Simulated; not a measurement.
# As2Pt2La2, a composed functional: a self-consistent calculation at fixed positions

Program: an electronic-structure code (development build), plane waves with its own PAW datasets. The cell is a known structure type with other elements put in, at an estimated volume, with no exact symmetry. It was generated, and needn't be a real material.

## Input

Lengths are in Å, energies in eV and positions fractional. Keys for the starting density, mixing and convergence are left out.

```yaml
crystal:
  lattice:
    - [0.01146535, 4.17688996, -0.08747601]
    - [4.18039133, 0.01146535, -0.11497325]
    - [2.3011895, 2.25034678, -7.26099599]
  atoms:
    - { symbol: As, position: [0.011969, 0.990736, 0.005098] }
    - { symbol: As, position: [0.793106, 0.248561, 0.504434] }
    - { symbol: Pt, position: [0.150108, 0.183939, 0.674997] }
    - { symbol: Pt, position: [0.94274, 0.43248, 0.153954] }
    - { symbol: La, position: [0.575862, 0.570078, 0.833152] }
    - { symbol: La, position: [0.300603, 0.840088, 0.344843] }
kpoints:
  mp_grid: { grid: [3, 3, 2], shift: [0, 0, 0] }
magnetization:
  spin_polarized: false
scf:
  occupations: { method: cold, width: 0.0362 }
hamiltonian:
  pseudopotentials: { kind: paw }
  xc:
    exchange: pbe
    correlation: pbe
    exx: [{ coeff: 0.392, omega: 1.104 }, { coeff: 0.129 }]
basis:
  ecutwfc: 420
```

## Result

The hybrid ran on the mesh above. Its free energy and density were then corrected to a 5×5×3 mesh, by adding the change that a PBE run showed between the two meshes.

- Free energy: -47283.6290 eV per cell, -7880.6048 eV per atom (its zero depends on the PAW datasets)
- Valence electrons: 88
- k-points at the start of the run: 10
- Spin: not polarised

Electrons near each atom are the smooth valence density's integral over a sphere (radii in Å: As 1.40, Pt 1.40, La 1.40). The spheres may overlap, only waves up to 11 Å⁻¹ are summed, and the values aren't ionic charges.

| Atom | Electrons |
|---|---|
| As 1 | 14.77 |
| As 2 | 14.64 |
| Pt 3 | 17.44 |
| Pt 4 | 17.43 |
| La 5 | 8.25 |
| La 6 | 8.23 |

Long-wave Fourier components of the smooth valence density, as the integral over the cell of the density times exp(-iG·r), in electrons:

| h k l | d, Å | Re | Im |
|---|---|---|---|
| 0 0 1 | 7.147 | 1.31 | 1.39 |
| 0 1 1 | 4.070 | 6.54 | 20.7 |
| 1 0 1 | 4.053 | 16.8 | -6.86 |
| 1 0 0 | 3.962 | 28.2 | 1.48 |
| 0 1 0 | 3.949 | 2.88 | -21.4 |
| 0 0 2 | 3.573 | 6.00 | -13.9 |
| 0 1 2 | 3.231 | -6.05 | -0.13 |
| 1 0 2 | 3.208 | 6.81 | -7.21 |
| 1 0 -1 | 3.075 | 3.25 | 3.97 |
| 0 1 -1 | 3.057 | -7.78 | 4.77 |
| 1 1 1 | 2.957 | 0.53 | 3.87 |
| 1 -1 0 | 2.946 | 0.22 | 3.35 |
| 1 1 2 | 2.803 | 13.4 | 21.2 |
| 1 -1 -1 | 2.733 | 13.8 | -25.9 |

This state isn't known to be the ground state.
